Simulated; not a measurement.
# Pb4Hf2, r2SCAN: a self-consistent calculation at fixed positions

Program: an electronic-structure code (development build), plane waves with its own PAW datasets. The cell is a known structure type with other elements put in, then strained and with its atoms displaced. It was generated, and needn't be a real material.

## Input

Lengths are in Å, energies in eV and positions fractional. Keys for the starting density, mixing and convergence are left out.

```yaml
crystal:
  lattice:
    - [4.189985, 0.040842, 0.058812]
    - [2.014291, -8.472362, -0.058297]
    - [-0.058366, -0.044049, -4.293496]
  atoms:
    - { symbol: Pb, position: [0.768125, 0.496138, 0.698853] }
    - { symbol: Pb, position: [0.267997, 0.517232, 0.2192] }
    - { symbol: Hf, position: [0.197135, 0.789101, 0.73332] }
    - { symbol: Hf, position: [0.929622, 0.170998, 0.249806] }
    - { symbol: Pb, position: [0.451654, 0.121516, 0.742833] }
    - { symbol: Pb, position: [0.591413, 0.875732, 0.251731] }
kpoints:
  mp_grid: { grid: [5, 2, 4], shift: [0.5, 0.5, 0.0] }
magnetization:
  spin_polarized: false
scf:
  occupations: { method: fermi_dirac, width: 0.0109 }
  lower_state_search: "off"
hamiltonian:
  pseudopotentials: { kind: paw }
  xc: r2scan
basis:
  ecutwfc: 500
```

## Result

- Free energy: -79148.2948 eV per cell, -13191.3825 eV per atom (its zero depends on the PAW datasets)
- Energy extrapolated to zero smearing: -79148.2940 eV per cell
- Valence electrons: 108
- k-points at the start of the run: 20
- Spin: not polarised

Electrons near each atom are the smooth valence density's integral over a sphere (radii in Å: Pb 1.40, Hf 1.40). The spheres may overlap, only waves up to 11 Å⁻¹ are summed, and the values aren't ionic charges.

| Atom | Electrons |
|---|---|
| Pb 1 | 12.17 |
| Pb 2 | 12.18 |
| Hf 3 | 23.82 |
| Hf 4 | 23.75 |
| Pb 5 | 12.24 |
| Pb 6 | 12.27 |

Long-wave Fourier components of the smooth valence density, as its integral over the cell times exp(-iG·r), in electrons:

| h k l | d, Å | Re | Im |
|---|---|---|---|
| 0 1 0 | 8.490 | 10.4 | 3.46 |
| 0 0 1 | 4.292 | -3.97 | -0.42 |
| 0 2 0 | 4.245 | -9.43 | -9.23 |
| 1 0 0 | 4.084 | 7.61 | -8.23 |
| 1 1 0 | 4.049 | 19.8 | -8.16 |
| 0 1 1 | 3.862 | -22.2 | -5.89 |
| 0 1 -1 | 3.799 | 22.6 | 2.77 |
| 1 -1 0 | 3.397 | -21.6 | 9.43 |
| 1 2 0 | 3.337 | -9.02 | 1.25 |
| 0 2 1 | 3.049 | -8.85 | -6.71 |
| 1 0 -1 | 3.006 | -16.2 | 7.23 |
| 0 2 -1 | 2.988 | 10.1 | 4.50 |
| 1 1 -1 | 2.977 | 1.31 | 1.89 |
| 1 1 1 | 2.914 | -3.11 | 4.96 |

This state isn't known to be the ground state.
